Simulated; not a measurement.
# N2Ag2O2C2, a composed functional: a self-consistent calculation at fixed positions

Program: an electronic-structure code (development build), plane waves with its own PAW datasets. The cell is strained, with displaced atoms. It was generated, and needn't be a real material.

## Input

Lengths are in Å, energies in eV and positions fractional. Keys for the starting density, mixing and convergence are left out.

```yaml
crystal:
  lattice:
    - [5.352492, 0.01977, -0.002681]
    - [0.023017, 6.159527, 0.06476]
    - [-0.001673, 0.034717, 3.308253]
  atoms:
    - { symbol: "N", position: [0.784939, 0.24716, 0.225541] }
    - { symbol: "N", position: [0.212313, 0.747995, 0.778141] }
    - { symbol: Ag, position: [0.007834, 0.001121, 0.993497] }
    - { symbol: Ag, position: [0.003108, 0.499829, 0.007784] }
    - { symbol: O, position: [0.3731, 0.251344, 0.443148] }
    - { symbol: O, position: [0.624332, 0.746985, 0.560462] }
    - { symbol: C, position: [0.580409, 0.251352, 0.318419] }
    - { symbol: C, position: [0.420663, 0.750934, 0.676785] }
kpoints:
  mp_grid: { grid: [4, 3, 5], shift: [0.0, 0.0, 0.0] }
magnetization:
  spin_polarized: false
scf:
  occupations: { method: gaussian, width: 0.0136 }
  lower_state_search: "off"
hamiltonian:
  pseudopotentials: { kind: paw }
  xc: { exchange: r2scan, correlation: pbe }
basis:
  ecutwfc: 500
```

## Result

- Free energy: -17614.0074 eV per cell, -2201.7509 eV per atom (its zero depends on the PAW datasets)
- Energy extrapolated to zero smearing: -17614.0074 eV per cell
- Valence electrons: 68
- k-points at the start of the run: 31
- Spin: not polarised

Electrons near each atom are the smooth valence density's integral over a sphere (radii in Å: N 1.02, Ag 1.40, O 0.95, C 1.06). The spheres may overlap, only waves up to 11 Å⁻¹ are summed, and the values aren't ionic charges.

| Atom | Electrons |
|---|---|
| N 1 | 5.63 |
| N 2 | 5.60 |
| Ag 3 | 18.16 |
| Ag 4 | 18.17 |
| O 5 | 6.05 |
| O 6 | 6.09 |
| C 7 | 5.87 |
| C 8 | 5.90 |

Long-wave Fourier components of the smooth valence density, as its integral over the cell times exp(-iG·r), in electrons:

| h k l | d, Å | Re | Im |
|---|---|---|---|
| 0 1 0 | 6.158 | -0.14 | -0.14 |
| 1 0 0 | 5.352 | 21.7 | -1.17 |
| 1 1 0 | 4.055 | 3.44 | -0.48 |
| 1 -1 0 | 4.025 | -3.23 | -0.27 |
| 0 0 1 | 3.308 | 17.4 | -0.06 |
| 0 2 0 | 3.079 | 5.36 | -0.40 |
| 0 1 1 | 2.940 | -13.4 | 0.98 |
| 0 1 -1 | 2.889 | 13.4 | -1.05 |
| 1 0 -1 | 2.815 | 25.6 | -0.70 |
| 1 0 1 | 2.812 | 37.2 | -0.92 |
| 1 2 0 | 2.678 | 31.0 | -0.94 |
| 2 0 0 | 2.676 | 19.2 | -1.71 |
| 1 -2 0 | 2.660 | 30.5 | -0.62 |
| 1 1 1 | 2.579 | 8.94 | 0.59 |

This state isn't known to be the ground state.
